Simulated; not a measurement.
# Zn6La2Se3, r2SCAN: a self-consistent calculation at fixed positions

Program: an electronic-structure code (development build), plane waves with its own PAW datasets. The cell is a known structure type with other elements put in, then strained and with its atoms displaced. It was generated, and needn't be a real material.

## Input

Lengths are in Å, energies in eV and positions fractional. Keys for the starting density, mixing and convergence are left out.

```yaml
crystal:
  lattice:
    - [8.010088, 0.006733, 0.016014]
    - [-3.999213, 6.978856, -0.019545]
    - [0.008558, -0.00712, 4.333631]
  atoms:
    - { symbol: Zn, position: [0.19122, 0.003878, 0.998431] }
    - { symbol: Zn, position: [0.811411, 0.80847, 0.021018] }
    - { symbol: Zn, position: [0.999986, 0.186821, 0.973142] }
    - { symbol: La, position: [0.337562, 0.675306, 0.980209] }
    - { symbol: La, position: [0.676005, 0.336244, 0.98246] }
    - { symbol: Se, position: [0.398419, 0.004418, 0.511458] }
    - { symbol: Se, position: [0.618063, 0.616841, 0.464582] }
    - { symbol: Se, position: [0.004602, 0.379818, 0.487699] }
    - { symbol: Zn, position: [0.705335, 0.986451, 0.537354] }
    - { symbol: Zn, position: [0.297294, 0.300942, 0.502305] }
    - { symbol: Zn, position: [0.004436, 0.72727, 0.504417] }
kpoints:
  mp_grid: { grid: [3, 3, 4], shift: [0.5, 0.5, 0.5] }
magnetization:
  spin_polarized: false
scf:
  occupations: { method: gaussian, width: 0.0195 }
  lower_state_search: "off"
hamiltonian:
  pseudopotentials: { kind: paw }
  xc: r2scan
basis:
  ecutwfc: 500
```

## Result

- Free energy: -48922.5933 eV per cell, -4447.5085 eV per atom (its zero depends on the PAW datasets)
- Energy extrapolated to zero smearing: -48922.5933 eV per cell
- Valence electrons: 142
- k-points at the start of the run: 18
- Spin: not polarised

Electrons near each atom are the smooth valence density's integral over a sphere (radii in Å: Zn 1.40, La 1.40, Se 1.40). The spheres may overlap, only waves up to 11 Å⁻¹ are summed, and the values aren't ionic charges.

| Atom | Electrons |
|---|---|
| Zn 1 | 11.16 |
| Zn 2 | 11.23 |
| Zn 3 | 11.21 |
| La 4 | 8.15 |
| La 5 | 8.16 |
| Se 6 | 15.09 |
| Se 7 | 15.13 |
| Se 8 | 15.06 |
| Zn 9 | 11.17 |
| Zn 10 | 11.12 |
| Zn 11 | 11.08 |

Long-wave Fourier components of the smooth valence density, as its integral over the cell times exp(-iG·r), in electrons:

| h k l | d, Å | Re | Im |
|---|---|---|---|
| 0 1 0 | 6.982 | 9.97 | 0.92 |
| 1 0 0 | 6.953 | 7.61 | 0.79 |
| 1 -1 0 | 6.943 | 10.2 | 1.22 |
| 0 0 1 | 4.334 | -26.1 | 1.76 |
| 1 1 0 | 4.027 | -19.4 | -16.4 |
| 1 -2 0 | 4.022 | -20.2 | -18.1 |
| 2 -1 0 | 4.005 | -15.5 | 17.3 |
| 0 1 -1 | 3.688 | 8.53 | -5.64 |
| 1 -1 1 | 3.685 | 9.02 | -5.49 |
| 1 0 1 | 3.681 | 14.9 | 0.61 |
| 0 1 1 | 3.677 | 15.3 | 4.99 |
| 1 0 -1 | 3.675 | 11.6 | -0.35 |
| 1 -1 -1 | 3.668 | 13.3 | 3.12 |
| 0 2 0 | 3.491 | -2.49 | 3.36 |

This state isn't known to be the ground state.
